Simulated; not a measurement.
# NCr2ZnO6, r2SCAN: a self-consistent calculation at fixed positions

Program: an electronic-structure code (development build), plane waves with its own PAW datasets. The cell is a known structure type with other elements put in, at an estimated volume. It was generated, and needn't be a real material.

## Input

Lengths are in Å, energies in eV and positions fractional. Keys for the starting density, mixing and convergence are left out.

```yaml
crystal:
  lattice:
    - [0.0, 3.468555, 3.468555]
    - [3.468555, 0.0, 3.468555]
    - [3.468555, 3.468555, 0.0]
  atoms:
    - { symbol: "N", position: [0.0, 0.0, 0.0] }
    - { symbol: Cr, position: [0.25, 0.25, 0.25] }
    - { symbol: Cr, position: [0.75, 0.75, 0.75] }
    - { symbol: Zn, position: [0.5, 0.5, 0.5] }
    - { symbol: O, position: [0.776, 0.224, 0.224] }
    - { symbol: O, position: [0.224, 0.776, 0.224] }
    - { symbol: O, position: [0.224, 0.776, 0.776] }
    - { symbol: O, position: [0.776, 0.224, 0.776] }
    - { symbol: O, position: [0.224, 0.224, 0.776] }
    - { symbol: O, position: [0.776, 0.776, 0.224] }
kpoints:
  mp_grid: { grid: [5, 5, 5], shift: [0.0, 0.0, 0.0] }
magnetization:
  spin_polarized: false
scf:
  occupations: { method: methfessel_paxton, width: 0.1537 }
  lower_state_search: "off"
hamiltonian:
  pseudopotentials: { kind: paw }
  xc: r2scan
basis:
  ecutwfc: 500
```

## Result

- Free energy: -13864.6192 eV per cell, -1386.4619 eV per atom (its zero depends on the PAW datasets)
- Energy extrapolated to zero smearing: -13864.6211 eV per cell
- Valence electrons: 81
- k-points at the start of the run: 10
- Spin: not polarised

Electrons near each atom are the smooth valence density's integral over a sphere (radii in Å: N 1.02, Cr 1.40, Zn 1.40, O 0.95). The spheres may overlap, only waves up to 11 Å⁻¹ are summed, and the values aren't ionic charges.

| Atom | Electrons |
|---|---|
| N 1 | 5.49 |
| Cr 2 | 12.70 |
| Cr 3 | 12.70 |
| Zn 4 | 12.80 |
| O 5 | 5.78 |
| O 6 | 5.78 |
| O 7 | 5.78 |
| O 8 | 5.78 |
| O 9 | 5.78 |
| O 10 | 5.78 |

Long-wave Fourier components of the smooth valence density, as its integral over the cell times exp(-iG·r), in electrons:

| h k l | d, Å | Re | Im |
|---|---|---|---|
| 0 0 1 | 4.005 | -1.03 | 0.00 |
| 0 1 0 | 4.005 | -1.03 | 0.00 |
| 1 0 0 | 4.005 | -1.03 | 0.00 |
| 1 1 1 | 4.005 | -1.03 | 0.00 |
| 0 1 1 | 3.469 | 2.16 | 0.00 |
| 1 0 1 | 3.469 | 2.16 | 0.00 |
| 1 1 0 | 3.469 | 2.16 | 0.00 |
| 0 1 -1 | 2.453 | 19.0 | 0.00 |
| 1 0 -1 | 2.453 | 19.0 | 0.00 |
| 1 1 2 | 2.453 | 19.0 | 0.00 |
| 1 2 1 | 2.453 | 19.0 | 0.00 |
| 1 -1 0 | 2.453 | 19.0 | 0.00 |
| 2 1 1 | 2.453 | 19.0 | 0.00 |
| 0 1 2 | 2.092 | -5.67 | 0.00 |

This state isn't known to be the ground state.
